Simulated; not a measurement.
# Mn2Br4, a composed functional: a self-consistent calculation at fixed positions

Program: an electronic-structure code (development build), plane waves with its own PAW datasets. The cell is strained, with displaced atoms. It was generated, and needn't be a real material.

## Input

Lengths are in Å, energies in eV and positions fractional. Keys for the starting density, mixing and convergence are left out.

```yaml
crystal:
  lattice:
    - [5.730288, 3.259131, 0.036951]
    - [-1.941698, 3.313867, 0.012023]
    - [0.020197, 0.034157, 6.174007]
  atoms:
    - { symbol: Mn, position: [0.005225, 0.98504, 0.999753] }
    - { symbol: Mn, position: [0.458498, 0.507246, 0.037891] }
    - { symbol: Br, position: [0.170598, 0.575508, 0.239512] }
    - { symbol: Br, position: [0.683739, 0.001963, 0.235057] }
    - { symbol: Br, position: [0.313535, 0.956715, 0.721516] }
    - { symbol: Br, position: [0.909743, 0.462985, 0.779096] }
kpoints:
  mp_grid: { grid: [3, 5, 3], shift: [0.0, 0.5, 0.0] }
magnetization:
  spin_polarized: false
scf:
  occupations: { method: fermi_dirac, width: 0.0113 }
  lower_state_search: "off"
hamiltonian:
  pseudopotentials: { kind: paw }
  xc: { exchange: { slater: 0.19, rpbe: 0.81 }, correlation: lyp }
basis:
  ecutwfc: 420
```

## Result

- Free energy: -18827.8919 eV per cell, -3137.9820 eV per atom (its zero depends on the PAW datasets)
- Energy extrapolated to zero smearing: -18827.8850 eV per cell
- Valence electrons: 58
- k-points at the start of the run: 23
- Spin: not polarised

Electrons near each atom are the smooth valence density's integral over a sphere (radii in Å: Mn 1.40, Br 1.40). The spheres may overlap, only waves up to 11 Å⁻¹ are summed, and the values aren't ionic charges.

| Atom | Electrons |
|---|---|
| Mn 1 | 14.40 |
| Mn 2 | 14.11 |
| Br 3 | 6.20 |
| Br 4 | 6.05 |
| Br 5 | 6.02 |
| Br 6 | 6.15 |

Long-wave Fourier components of the smooth valence density, as its integral over the cell times exp(-iG·r), in electrons:

| h k l | d, Å | Re | Im |
|---|---|---|---|
| 1 0 0 | 6.591 | 3.53 | -5.98 |
| 0 0 1 | 6.174 | 27.5 | -3.22 |
| 1 0 1 | 4.531 | 3.05 | 2.47 |
| 1 0 -1 | 4.481 | 0.63 | -6.80 |
| 0 1 0 | 3.840 | 0.39 | 3.62 |
| 1 -1 0 | 3.337 | 11.9 | 3.17 |
| 1 1 0 | 3.300 | 17.5 | 3.72 |
| 2 0 0 | 3.296 | 15.4 | 4.93 |
| 0 1 1 | 3.270 | 0.77 | 3.59 |
| 0 1 -1 | 3.252 | -2.15 | -0.87 |
| 0 0 2 | 3.087 | 8.44 | -5.84 |
| 1 -1 1 | 2.936 | 26.8 | -0.90 |
| 1 -1 -1 | 2.936 | 11.4 | 5.46 |
| 1 1 1 | 2.924 | 29.7 | -0.16 |

This state isn't known to be the ground state.
